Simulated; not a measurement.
# Zn3Sn6, a composed functional: a self-consistent calculation at fixed positions

Program: an electronic-structure code (development build), plane waves with its own PAW datasets. The cell is a known structure type with other elements put in, then strained and with its atoms displaced. It was generated, and needn't be a real material.

## Input

Lengths are in Å, energies in eV and positions fractional. Keys for the starting density, mixing and convergence are left out.

```yaml
crystal:
  lattice:
    - [5.319505, -0.109978, -0.044295]
    - [-2.754997, 4.657501, 0.044911]
    - [-0.061701, 0.036613, 7.457229]
  atoms:
    - { symbol: Zn, position: [0.501541, 0.50487, 0.168865] }
    - { symbol: Zn, position: [0.003309, 0.490409, 0.829701] }
    - { symbol: Zn, position: [0.502174, 0.011025, 0.502757] }
    - { symbol: Sn, position: [0.828898, 0.162362, 0.167138] }
    - { symbol: Sn, position: [0.685953, 0.849989, 0.834944] }
    - { symbol: Sn, position: [0.847741, 0.674888, 0.504853] }
    - { symbol: Sn, position: [0.16416, 0.836104, 0.15748] }
    - { symbol: Sn, position: [0.323672, 0.161676, 0.836533] }
    - { symbol: Sn, position: [0.162996, 0.318573, 0.496536] }
kpoints:
  mp_grid: { grid: [4, 4, 3], shift: [0.0, 0.0, 0.0] }
magnetization:
  spin_polarized: false
scf:
  occupations: { method: fermi_dirac }
  lower_state_search: "off"
hamiltonian:
  pseudopotentials: { kind: paw }
  xc: { exchange: { pbe: 0.16, slater: 0.84 }, correlation: pbe }
basis:
  ecutwfc: 420
```

## Result

- Free energy: -44819.2028 eV per cell, -4979.9114 eV per atom (its zero depends on the PAW datasets)
- Energy extrapolated to zero smearing: -44819.1216 eV per cell
- Valence electrons: 120
- k-points at the start of the run: 26
- Spin: not polarised

Electrons near each atom are the smooth valence density's integral over a sphere (radii in Å: Zn 1.40, Sn 1.40). The spheres may overlap, only waves up to 11 Å⁻¹ are summed, and the values aren't ionic charges.

| Atom | Electrons |
|---|---|
| Zn 1 | 11.18 |
| Zn 2 | 11.20 |
| Zn 3 | 11.18 |
| Sn 4 | 12.31 |
| Sn 5 | 12.30 |
| Sn 6 | 12.28 |
| Sn 7 | 12.31 |
| Sn 8 | 12.33 |
| Sn 9 | 12.31 |

Long-wave Fourier components of the smooth valence density, as its integral over the cell times exp(-iG·r), in electrons:

| h k l | d, Å | Re | Im |
|---|---|---|---|
| 0 0 1 | 7.456 | 0.56 | 0.53 |
| 1 -1 0 | 4.687 | 1.73 | -0.24 |
| 0 1 0 | 4.599 | 3.66 | -1.58 |
| 1 0 0 | 4.522 | 3.25 | 0.13 |
| 1 -1 -1 | 4.003 | -0.28 | 0.74 |
| 1 -1 1 | 3.934 | -0.28 | 1.17 |
| 0 1 1 | 3.931 | 1.27 | 1.70 |
| 0 1 -1 | 3.898 | 0.46 | 0.08 |
| 1 0 -1 | 3.883 | -0.47 | -1.30 |
| 1 0 1 | 3.851 | -0.43 | 1.14 |
| 0 0 2 | 3.728 | 0.83 | -0.77 |
| 1 -1 -2 | 2.945 | 1.20 | -2.59 |
| 0 1 2 | 2.909 | 4.37 | 0.49 |
| 1 -1 2 | 2.891 | -2.09 | -1.85 |

This state isn't known to be the ground state.
